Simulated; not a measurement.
# Li2Yb2F8, PBEsol: a self-consistent calculation at fixed positions

Program: an electronic-structure code (development build), plane waves with its own PAW datasets. The cell is strained, with displaced atoms. It was generated, and needn't be a real material.

## Input

Lengths are in Å, energies in eV and positions fractional. Keys for the starting density, mixing and convergence are left out.

```yaml
crystal:
  lattice:
    - [-0.017311, 5.221753, 0.031488]
    - [5.153047, -0.017311, -0.007244]
    - [2.575339, 2.569749, -5.35347]
  atoms:
    - { symbol: Li, position: [0.381209, 0.130528, 0.738795] }
    - { symbol: Li, position: [0.632058, 0.877262, 0.248149] }
    - { symbol: Yb, position: [0.874543, 0.621829, 0.75627] }
    - { symbol: Yb, position: [0.125115, 0.384511, 0.248512] }
    - { symbol: F, position: [0.865502, 0.667559, 0.092054] }
    - { symbol: F, position: [0.168853, 0.031454, 0.597246] }
    - { symbol: F, position: [0.553726, 0.244385, 0.07578] }
    - { symbol: F, position: [0.737427, 0.369136, 0.597216] }
    - { symbol: F, position: [0.140483, 0.322534, 0.899922] }
    - { symbol: F, position: [0.824121, 0.969971, 0.414718] }
    - { symbol: F, position: [0.463616, 0.774361, 0.905886] }
    - { symbol: F, position: [0.25245, 0.624729, 0.421706] }
kpoints:
  mp_grid: { grid: [4, 4, 4], shift: [0.0, 0.5, 0.0] }
magnetization:
  spin_polarized: false
scf:
  occupations: { method: methfessel_paxton, width: 0.0124 }
  lower_state_search: "off"
hamiltonian:
  pseudopotentials: { kind: paw }
  xc: pbesol
total_charge: 1
basis:
  ecutwfc: 420
```

## Result

- Free energy: -34184.9264 eV per cell, -2848.7439 eV per atom (its zero depends on the PAW datasets)
- Energy extrapolated to zero smearing: -34184.9264 eV per cell
- Valence electrons: 109
- k-points at the start of the run: 32
- Spin: not polarised

Electrons near each atom are the smooth valence density's integral over a sphere (radii in Å: Li 1.40, Yb 1.40, F 0.96). The spheres may overlap, only waves up to 11 Å⁻¹ are summed, and the values aren't ionic charges.

| Atom | Electrons |
|---|---|
| Li 1 | 3.91 |
| Li 2 | 3.51 |
| Yb 3 | 21.91 |
| Yb 4 | 21.82 |
| F 5 | 6.68 |
| F 6 | 6.67 |
| F 7 | 6.66 |
| F 8 | 6.67 |
| F 9 | 6.65 |
| F 10 | 6.66 |
| F 11 | 6.66 |
| F 12 | 6.67 |

Long-wave Fourier components of the smooth valence density, as its integral over the cell times exp(-iG·r), in electrons:

| h k l | d, Å | Re | Im |
|---|---|---|---|
| 0 0 1 | 5.365 | 0.77 | 2.01 |
| 1 0 0 | 4.718 | 26.1 | 0.79 |
| 1 0 1 | 4.673 | -25.4 | 0.57 |
| 0 1 1 | 4.650 | -25.0 | 0.99 |
| 0 1 0 | 4.640 | -26.8 | 0.01 |
| 1 -1 0 | 3.680 | -2.01 | -0.18 |
| 1 1 1 | 3.655 | 0.26 | -0.82 |
| 1 -1 -1 | 3.050 | -33.8 | -2.27 |
| 1 1 0 | 3.030 | -33.5 | 0.97 |
| 1 -1 1 | 3.020 | 34.5 | -0.68 |
| 1 1 2 | 3.012 | 34.1 | -0.95 |
| 1 0 -1 | 2.968 | 8.05 | 1.73 |
| 0 1 2 | 2.942 | 10.0 | -0.35 |
| 0 1 -1 | 2.935 | 7.40 | -0.89 |

This state isn't known to be the ground state.
